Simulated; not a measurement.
# Ta4Te4Se4Ga, PBE: a self-consistent calculation at fixed positions

Program: an electronic-structure code (development build), plane waves with its own PAW datasets. The cell is strained, with displaced atoms. It was generated, and needn't be a real material.

## Input

Lengths are in Å, energies in eV and positions fractional. Keys for the starting density, mixing and convergence are left out.

```yaml
crystal:
  lattice:
    - [-0.111155, 5.381817, 5.375157]
    - [5.41832, -0.047867, 5.311869]
    - [5.421266, 5.321475, -0.050812]
  atoms:
    - { symbol: Ta, position: [0.603541, 0.602982, 0.591587] }
    - { symbol: Ta, position: [0.203491, 0.602496, 0.586743] }
    - { symbol: Ta, position: [0.596576, 0.601671, 0.198607] }
    - { symbol: Ta, position: [0.5972, 0.217797, 0.6017] }
    - { symbol: Te, position: [0.85231, 0.867152, 0.870097] }
    - { symbol: Te, position: [0.414827, 0.859162, 0.856234] }
    - { symbol: Te, position: [0.873104, 0.859841, 0.40645] }
    - { symbol: Te, position: [0.862072, 0.405523, 0.869203] }
    - { symbol: Se, position: [0.350708, 0.370822, 0.369486] }
    - { symbol: Se, position: [0.897921, 0.366352, 0.365218] }
    - { symbol: Se, position: [0.37395, 0.369139, 0.899876] }
    - { symbol: Se, position: [0.361954, 0.897606, 0.36538] }
    - { symbol: Ga, position: [0.985879, 0.004428, 0.007846] }
kpoints:
  mp_grid: { grid: [3, 3, 3], shift: [0.5, 0.5, 0.5] }
magnetization:
  spin_polarized: false
scf:
  occupations: { method: fermi_dirac }
  lower_state_search: "off"
hamiltonian:
  pseudopotentials: { kind: paw }
  xc: pbe
basis:
  ecutwfc: 420
```

## Result

- Free energy: -93315.3352 eV per cell, -7178.1027 eV per atom (its zero depends on the PAW datasets)
- Energy extrapolated to zero smearing: -93315.2261 eV per cell
- Valence electrons: 193
- k-points at the start of the run: 14
- Spin: not polarised

Electrons near each atom are the smooth valence density's integral over a sphere (radii in Å: Ta 1.40, Te 1.40, Se 1.40, Ga 1.40). The spheres may overlap, only waves up to 11 Å⁻¹ are summed, and the values aren't ionic charges.

| Atom | Electrons |
|---|---|
| Ta 1 | 11.29 |
| Ta 2 | 11.26 |
| Ta 3 | 11.26 |
| Ta 4 | 11.28 |
| Te 5 | 14.28 |
| Te 6 | 14.23 |
| Te 7 | 14.29 |
| Te 8 | 14.27 |
| Se 9 | 15.15 |
| Se 10 | 15.21 |
| Se 11 | 15.16 |
| Se 12 | 15.22 |
| Ga 13 | 12.26 |

Long-wave Fourier components of the smooth valence density, as its integral over the cell times exp(-iG·r), in electrons:

| h k l | d, Å | Re | Im |
|---|---|---|---|
| 1 0 0 | 6.332 | -13.2 | 9.87 |
| 0 0 1 | 6.239 | -13.4 | 6.85 |
| 0 1 0 | 6.234 | -14.7 | 9.31 |
| 1 1 1 | 6.162 | -12.9 | -7.82 |
| 0 1 1 | 5.474 | 13.7 | -1.06 |
| 1 0 1 | 5.375 | 7.65 | 0.66 |
| 1 1 0 | 5.368 | 12.4 | -0.14 |
| 1 -1 0 | 3.874 | 15.5 | 2.44 |
| 1 0 -1 | 3.873 | 15.1 | 7.36 |
| 2 1 1 | 3.802 | 15.0 | -3.76 |
| 1 1 2 | 3.797 | 14.8 | 1.43 |
| 0 1 -1 | 3.794 | 14.8 | -1.19 |
| 1 2 1 | 3.793 | 15.6 | 0.46 |
| 1 -1 -1 | 3.328 | 17.0 | 9.36 |

This state isn't known to be the ground state.
